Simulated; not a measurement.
# Au6Cd10, r2SCAN: a self-consistent calculation at fixed positions

Program: an electronic-structure code (development build), plane waves with its own PAW datasets. The cell is strained, with displaced atoms. It was generated, and needn't be a real material.

## Input

Lengths are in Å, energies in eV and positions fractional. Keys for the starting density, mixing and convergence are left out.

```yaml
crystal:
  lattice:
    - [0.017287, 0.115681, 5.356675]
    - [5.38285, -5.401131, 2.579723]
    - [5.466409, 5.501977, -2.545071]
  atoms:
    - { symbol: Au, position: [0.714128, 0.489698, 0.839768] }
    - { symbol: Au, position: [0.152559, 0.175749, 0.511995] }
    - { symbol: Au, position: [0.352907, 0.542835, 0.206657] }
    - { symbol: Au, position: [0.825223, 0.838247, 0.493521] }
    - { symbol: Au, position: [0.186362, 0.014685, 0.028249] }
    - { symbol: Au, position: [0.71771, 0.011023, 0.981692] }
    - { symbol: Cd, position: [0.243277, 0.835409, 0.294485] }
    - { symbol: Cd, position: [0.101354, 0.698451, 0.845389] }
    - { symbol: Cd, position: [0.754503, 0.127181, 0.66222] }
    - { symbol: Cd, position: [0.947655, 0.344811, 0.158469] }
    - { symbol: Cd, position: [0.29602, 0.287364, 0.856908] }
    - { symbol: Cd, position: [0.41555, 0.845551, 0.723074] }
    - { symbol: Cd, position: [0.734853, 0.709493, 0.102105] }
    - { symbol: Cd, position: [0.568165, 0.137664, 0.267326] }
    - { symbol: Cd, position: [0.764404, 0.51891, 0.510352] }
    - { symbol: Cd, position: [0.299507, 0.525934, 0.520855] }
kpoints:
  mp_grid: { grid: [4, 3, 3], shift: [0.5, 0.5, 0.0] }
magnetization:
  spin_polarized: false
scf:
  occupations: { method: methfessel_paxton, width: 0.0972 }
  lower_state_search: "off"
hamiltonian:
  pseudopotentials: { kind: paw }
  xc: r2scan
basis:
  ecutwfc: 500
```

## Result

- Free energy: -161663.1451 eV per cell, -10103.9466 eV per atom (its zero depends on the PAW datasets)
- Energy extrapolated to zero smearing: -161663.1443 eV per cell
- Valence electrons: 314
- k-points at the start of the run: 18
- Spin: not polarised

Electrons near each atom are the smooth valence density's integral over a sphere (radii in Å: Au 1.40, Cd 1.40). The spheres may overlap, only waves up to 11 Å⁻¹ are summed, and the values aren't ionic charges.

| Atom | Electrons |
|---|---|
| Au 1 | 17.93 |
| Au 2 | 17.81 |
| Au 3 | 18.04 |
| Au 4 | 17.92 |
| Au 5 | 18.08 |
| Au 6 | 18.13 |
| Cd 7 | 18.97 |
| Cd 8 | 18.72 |
| Cd 9 | 18.76 |
| Cd 10 | 18.73 |
| Cd 11 | 18.71 |
| Cd 12 | 18.74 |
| Cd 13 | 18.81 |
| Cd 14 | 18.73 |
| Cd 15 | 18.92 |
| Cd 16 | 18.89 |

Long-wave Fourier components of the smooth valence density, as its integral over the cell times exp(-iG·r), in electrons:

| h k l | d, Å | Re | Im |
|---|---|---|---|
| 0 0 1 | 7.799 | 3.79 | 2.08 |
| 0 1 0 | 7.658 | 0.53 | 11.2 |
| 0 1 -1 | 5.505 | 10.1 | -0.86 |
| 0 1 1 | 5.424 | 12.8 | 0.23 |
| 1 0 0 | 4.897 | -3.11 | 0.08 |
| 1 1 0 | 4.811 | -0.01 | -1.54 |
| 1 0 -1 | 4.789 | 7.95 | 0.91 |
| 1 1 -1 | 4.736 | -7.94 | -1.77 |
| 0 0 2 | 3.899 | 6.30 | -10.2 |
| 0 2 0 | 3.829 | 7.56 | -15.5 |
| 1 0 1 | 3.709 | -3.18 | 0.82 |
| 1 -1 0 | 3.668 | -5.23 | 3.11 |
| 1 1 1 | 3.659 | -14.5 | -6.46 |
| 1 -1 -1 | 3.611 | -6.82 | -13.8 |

This state isn't known to be the ground state.
